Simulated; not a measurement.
# Br4P2O6Cl4, PBE: a self-consistent calculation at fixed positions

Program: an electronic-structure code (development build), plane waves with its own PAW datasets. The cell is a known structure type with other elements put in, at an estimated volume. It was generated, and needn't be a real material.

## Input

Lengths are in Å, energies in eV and positions fractional. Keys for the starting density, mixing and convergence are left out.

```yaml
crystal:
  lattice:
    - [6.289516, 0.0, 0.0]
    - [0.0, 5.421151, 0.0]
    - [-0.109807, 0.0, 9.117669]
  atoms:
    - { symbol: Br, position: [0.28878, 0.25, 0.44178] }
    - { symbol: Br, position: [0.71122, 0.75, 0.55822] }
    - { symbol: Br, position: [0.52952, 0.25, 0.8391] }
    - { symbol: Br, position: [0.47048, 0.75, 0.1609] }
    - { symbol: P, position: [0.7734, 0.25, 0.3127] }
    - { symbol: P, position: [0.2266, 0.75, 0.6873] }
    - { symbol: O, position: [0.7415, 0.25, 0.121] }
    - { symbol: O, position: [0.2585, 0.75, 0.879] }
    - { symbol: O, position: [0.5955, 0.0144, 0.3519] }
    - { symbol: O, position: [0.4045, 0.5144, 0.6481] }
    - { symbol: O, position: [0.4045, 0.9856, 0.6481] }
    - { symbol: O, position: [0.5955, 0.4856, 0.3519] }
    - { symbol: Cl, position: [0.2403, 0.25, 0.0987] }
    - { symbol: Cl, position: [0.7597, 0.75, 0.9013] }
    - { symbol: Cl, position: [0.8862, 0.25, 0.6587] }
    - { symbol: Cl, position: [0.1138, 0.75, 0.3413] }
kpoints:
  mp_grid: { grid: [3, 4, 2], shift: [0.5, 0.0, 0.0] }
magnetization:
  spin_polarized: false
scf:
  occupations: { method: fermi_dirac }
  lower_state_search: "off"
hamiltonian:
  pseudopotentials: { kind: paw }
  xc: pbe
basis:
  ecutwfc: 420
```

## Result

- Free energy: -20347.9151 eV per cell, -1271.7447 eV per atom (its zero depends on the PAW datasets)
- Energy extrapolated to zero smearing: -20347.5721 eV per cell
- Valence electrons: 102
- k-points at the start of the run: 12
- Spin: not polarised

Electrons near each atom are the smooth valence density's integral over a sphere (radii in Å: Br 1.40, P 1.39, O 0.95, Cl 1.28). The spheres may overlap, only waves up to 11 Å⁻¹ are summed, and the values aren't ionic charges.

| Atom | Electrons |
|---|---|
| Br 1 | 5.67 |
| Br 2 | 5.67 |
| Br 3 | 5.63 |
| Br 4 | 5.63 |
| P 5 | 5.71 |
| P 6 | 5.71 |
| O 7 | 5.47 |
| O 8 | 5.47 |
| O 9 | 5.53 |
| O 10 | 5.53 |
| O 11 | 5.53 |
| O 12 | 5.53 |
| Cl 13 | 5.92 |
| Cl 14 | 5.92 |
| Cl 15 | 6.00 |
| Cl 16 | 6.00 |

Long-wave Fourier components of the smooth valence density, as its integral over the cell times exp(-iG·r), in electrons:

| h k l | d, Å | Re | Im |
|---|---|---|---|
| 0 0 1 | 9.118 | -10.1 | 0.00 |
| 1 0 0 | 6.289 | -21.7 | 0.00 |
| 1 0 -1 | 5.206 | -2.80 | 0.00 |
| 1 0 1 | 5.148 | 8.75 | 0.00 |
| 0 1 1 | 4.660 | -7.17 | 0.00 |
| 0 1 -1 | 4.660 | 7.17 | 0.00 |
| 0 0 2 | 4.559 | -7.51 | 0.00 |
| 1 1 0 | 4.106 | 6.59 | 0.00 |
| 1 -1 0 | 4.106 | -6.59 | 0.00 |
| 1 1 -1 | 3.755 | 1.34 | 0.00 |
| 1 -1 -1 | 3.755 | -1.34 | 0.00 |
| 1 1 1 | 3.733 | 2.67 | 0.00 |
| 1 -1 1 | 3.733 | -2.67 | 0.00 |
| 1 0 -2 | 3.712 | 6.78 | 0.00 |

This state isn't known to be the ground state.
